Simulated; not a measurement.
# Se8Lu4Cd2, r2SCAN: a self-consistent calculation at fixed positions

Program: an electronic-structure code (development build), plane waves with its own PAW datasets. The cell is a known structure type with other elements put in, then strained and with its atoms displaced. It was generated, and needn't be a real material.

## Input

Lengths are in Å, energies in eV and positions fractional. Keys for the starting density, mixing and convergence are left out.

```yaml
crystal:
  lattice:
    - [0.068467, 5.861221, 5.685821]
    - [5.931283, -0.063933, 5.818222]
    - [5.933409, 5.995747, -0.066059]
  atoms:
    - { symbol: Se, position: [0.385727, 0.371225, 0.374952] }
    - { symbol: Se, position: [0.372888, 0.872987, 0.885152] }
    - { symbol: Se, position: [0.381374, 0.380244, 0.854808] }
    - { symbol: Se, position: [0.875723, 0.386392, 0.864794] }
    - { symbol: Se, position: [0.863533, 0.370741, 0.382559] }
    - { symbol: Se, position: [0.871861, 0.875054, 0.864874] }
    - { symbol: Se, position: [0.373445, 0.859191, 0.377538] }
    - { symbol: Se, position: [0.8698, 0.871409, 0.392862] }
    - { symbol: Lu, position: [0.629405, 0.628842, 0.617859] }
    - { symbol: Lu, position: [0.118069, 0.624976, 0.625056] }
    - { symbol: Lu, position: [0.625688, 0.625971, 0.131175] }
    - { symbol: Lu, position: [0.615927, 0.132359, 0.63155] }
    - { symbol: Cd, position: [0.996908, 0.004429, 0.993664] }
    - { symbol: Cd, position: [0.250543, 0.256622, 0.249743] }
kpoints:
  mp_grid: { grid: [3, 3, 3], shift: [0.0, 0.5, 0.5] }
magnetization:
  spin_polarized: false
scf:
  occupations: { method: fermi_dirac }
  lower_state_search: "off"
hamiltonian:
  pseudopotentials: { kind: paw }
  xc: r2scan
basis:
  ecutwfc: 500
```

## Result

- Free energy: -119359.4917 eV per cell, -8525.6780 eV per atom (its zero depends on the PAW datasets)
- Energy extrapolated to zero smearing: -119359.4916 eV per cell
- Valence electrons: 268
- k-points at the start of the run: 14
- Spin: not polarised

Electrons near each atom are the smooth valence density's integral over a sphere (radii in Å: Se 1.40, Lu 1.40, Cd 1.40). The spheres may overlap, only waves up to 11 Å⁻¹ are summed, and the values aren't ionic charges.

| Atom | Electrons |
|---|---|
| Se 1 | 15.16 |
| Se 2 | 15.15 |
| Se 3 | 15.14 |
| Se 4 | 15.14 |
| Se 5 | 15.17 |
| Se 6 | 15.14 |
| Se 7 | 15.13 |
| Se 8 | 15.13 |
| Lu 9 | 22.66 |
| Lu 10 | 22.70 |
| Lu 11 | 22.66 |
| Lu 12 | 22.69 |
| Cd 13 | 18.74 |
| Cd 14 | 18.71 |

Long-wave Fourier components of the smooth valence density, as the integral over the cell of the density times exp(-iG·r), in electrons:

| h k l | d, Å | Re | Im |
|---|---|---|---|
| 0 0 1 | 6.866 | -18.4 | 17.7 |
| 0 1 0 | 6.865 | -16.9 | 15.1 |
| 1 1 1 | 6.764 | -17.9 | -17.4 |
| 1 0 0 | 6.660 | -15.7 | 16.5 |
| 1 0 1 | 5.957 | -0.58 | 1.04 |
| 0 1 1 | 5.897 | 4.32 | 0.92 |
| 1 1 0 | 5.782 | 0.33 | 0.79 |
| 0 1 -1 | 4.221 | 32.1 | -1.67 |
| 1 1 2 | 4.217 | 32.2 | -0.19 |
| 1 -1 0 | 4.166 | 31.7 | -2.80 |
| 1 2 1 | 4.153 | 31.8 | -1.09 |
| 1 0 -1 | 4.105 | 31.7 | -5.74 |
| 2 1 1 | 4.081 | 31.6 | -1.71 |
| 1 0 2 | 3.622 | 42.2 | 41.3 |

This state isn't known to be the ground state.
